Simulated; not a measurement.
# TiZn15Se16, PBE +U: a self-consistent calculation at fixed positions

Program: an electronic-structure code (development build), plane waves with its own PAW datasets. The cell is a crystal's, with a point defect. It was generated, and needn't be a real material.

## Input

Lengths are in Å, energies in eV and positions fractional. Keys for the starting density, mixing and convergence are left out.

```yaml
crystal:
  lattice:
    - [-5.74962232, 5.74962232, 5.74962232]
    - [5.74962232, -5.74962232, 5.74962232]
    - [5.74962232, 5.74962232, -5.74962232]
  atoms:
    - { symbol: Ti, position: [0.0, 0.0, 0.0], spin: 1.0 }
    - { symbol: Zn, position: [0.0, 0.25, 0.75] }
    - { symbol: Zn, position: [0.0, 0.5, 0.5] }
    - { symbol: Zn, position: [0.0, 0.75, 0.25] }
    - { symbol: Zn, position: [0.25, 0.0, 0.75] }
    - { symbol: Zn, position: [0.25, 0.25, 0.5] }
    - { symbol: Zn, position: [0.25, 0.5, 0.25] }
    - { symbol: Zn, position: [0.25, 0.75, 0.0] }
    - { symbol: Zn, position: [0.5, 0.0, 0.5] }
    - { symbol: Zn, position: [0.5, 0.25, 0.25] }
    - { symbol: Zn, position: [0.5, 0.5, 0.0] }
    - { symbol: Zn, position: [0.5, 0.75, 0.75] }
    - { symbol: Zn, position: [0.75, 0.0, 0.25] }
    - { symbol: Zn, position: [0.75, 0.25, 0.0] }
    - { symbol: Zn, position: [0.75, 0.5, 0.75] }
    - { symbol: Zn, position: [0.75, 0.75, 0.5] }
    - { symbol: Se, position: [0.256407575, 0.256407575, 0.256407575] }
    - { symbol: Se, position: [0.25, 0.5, 0.0] }
    - { symbol: Se, position: [0.25, 0.75, 0.75] }
    - { symbol: Se, position: [0.25, 0.0, 0.5] }
    - { symbol: Se, position: [0.5, 0.25, 0.0] }
    - { symbol: Se, position: [0.5, 0.5, 0.75] }
    - { symbol: Se, position: [0.5, 0.75, 0.5] }
    - { symbol: Se, position: [0.5, 0.0, 0.25] }
    - { symbol: Se, position: [0.75, 0.25, 0.75] }
    - { symbol: Se, position: [0.75, 0.5, 0.5] }
    - { symbol: Se, position: [0.75, 0.75, 0.25] }
    - { symbol: Se, position: [0.743592425, 0.0, 0.0] }
    - { symbol: Se, position: [0.0, 0.25, 0.5] }
    - { symbol: Se, position: [0.0, 0.5, 0.25] }
    - { symbol: Se, position: [0.0, 0.743592425, 0.0] }
    - { symbol: Se, position: [0.0, 0.0, 0.743592425] }
kpoints:
  mp_grid: { grid: [3, 3, 3], shift: [0.0, 0.0, 0.0] }
magnetization:
  spin_polarized: true
scf:
  occupations: { method: fermi_dirac, width: 0.0713 }
hamiltonian:
  pseudopotentials: { kind: paw }
  xc: pbe
  hubbard:
    projectors: all-electron-ortho-atomic
    sites: [{ species: Ti, l: d, u_eff: 3.64 }]
basis:
  ecutwfc: 420
total_charge: 1
```

## Result

- Free energy: -139817.8960 eV per cell, -4369.3092 eV per atom (its zero depends on the PAW datasets)
- Energy extrapolated to zero smearing: -139817.8960 eV per cell
- Valence electrons: 447
- k-points at the start of the run: 14 (the crystal's symmetry wasn't imposed)
- Spin: collinear

Electrons near each atom are the smooth valence density's integral over a sphere (radii in Å: Ti 1.40, Zn 1.40, Se 1.40). The spheres may overlap, only waves up to 11 Å⁻¹ are summed, and the values aren't ionic charges. The spin moments are the program's own, from other spheres that don't overlap.

| Atom | Electrons | Spin moment, μB |
|---|---|---|
| Ti 1 | 10.61 | 0.91 |
| Zn 2 | 11.23 | 0.00 |
| Zn 3 | 11.21 | 0.00 |
| Zn 4 | 11.23 | 0.00 |
| Zn 5 | 11.23 | 0.00 |
| Zn 6 | 11.23 | 0.00 |
| Zn 7 | 11.23 | 0.00 |
| Zn 8 | 11.23 | 0.00 |
| Zn 9 | 11.21 | 0.00 |
| Zn 10 | 11.23 | 0.00 |
| Zn 11 | 11.21 | 0.00 |
| Zn 12 | 11.23 | 0.00 |
| Zn 13 | 11.23 | 0.00 |
| Zn 14 | 11.23 | 0.00 |
| Zn 15 | 11.23 | 0.00 |
| Zn 16 | 11.23 | 0.00 |
| Se 17 | 15.13 | -0.02 |
| Se 18 | 15.07 | 0.00 |
| Se 19 | 15.08 | 0.00 |
| Se 20 | 15.08 | 0.00 |
| Se 21 | 15.07 | 0.00 |
| Se 22 | 15.07 | 0.00 |
| Se 23 | 15.08 | 0.00 |
| Se 24 | 15.08 | 0.00 |
| Se 25 | 15.08 | 0.00 |
| Se 26 | 15.08 | 0.00 |
| Se 27 | 15.07 | 0.00 |
| Se 28 | 15.13 | -0.02 |
| Se 29 | 15.08 | 0.00 |
| Se 30 | 15.08 | 0.00 |
| Se 31 | 15.13 | -0.02 |
| Se 32 | 15.13 | -0.02 |

Eigenvalues of the Hubbard occupation matrices (spin up; spin down):

- Ti 1 3d: 0.09 0.18 0.24 0.24 0.99; 0.04 0.07 0.16 0.18 0.18

Long-wave Fourier components of the smooth valence density, as its integral over the cell times exp(-iG·r), in electrons:

| h k l | d, Å | Re | Im |
|---|---|---|---|
| 0 0 1 | 8.131 | -1.66 | 0.00 |
| 0 1 0 | 8.131 | -1.65 | 0.00 |
| 0 1 -1 | 8.131 | -1.65 | 0.00 |
| 1 0 0 | 8.131 | -1.65 | 0.00 |
| 1 0 -1 | 8.131 | -1.65 | 0.00 |
| 1 -1 0 | 8.131 | -1.66 | 0.00 |
| 1 1 -1 | 5.750 | -2.89 | 0.00 |
| 1 -1 1 | 5.750 | -2.91 | 0.00 |
| 1 -1 -1 | 5.750 | -2.91 | 0.00 |
| 0 1 1 | 4.694 | -1.85 | 1.02 |
| 0 1 -2 | 4.694 | -1.85 | 1.02 |
| 0 2 -1 | 4.694 | -1.82 | -1.01 |
| 1 0 1 | 4.694 | -1.85 | 1.02 |
| 1 0 -2 | 4.694 | -1.85 | 1.02 |

This state isn't known to be the ground state.
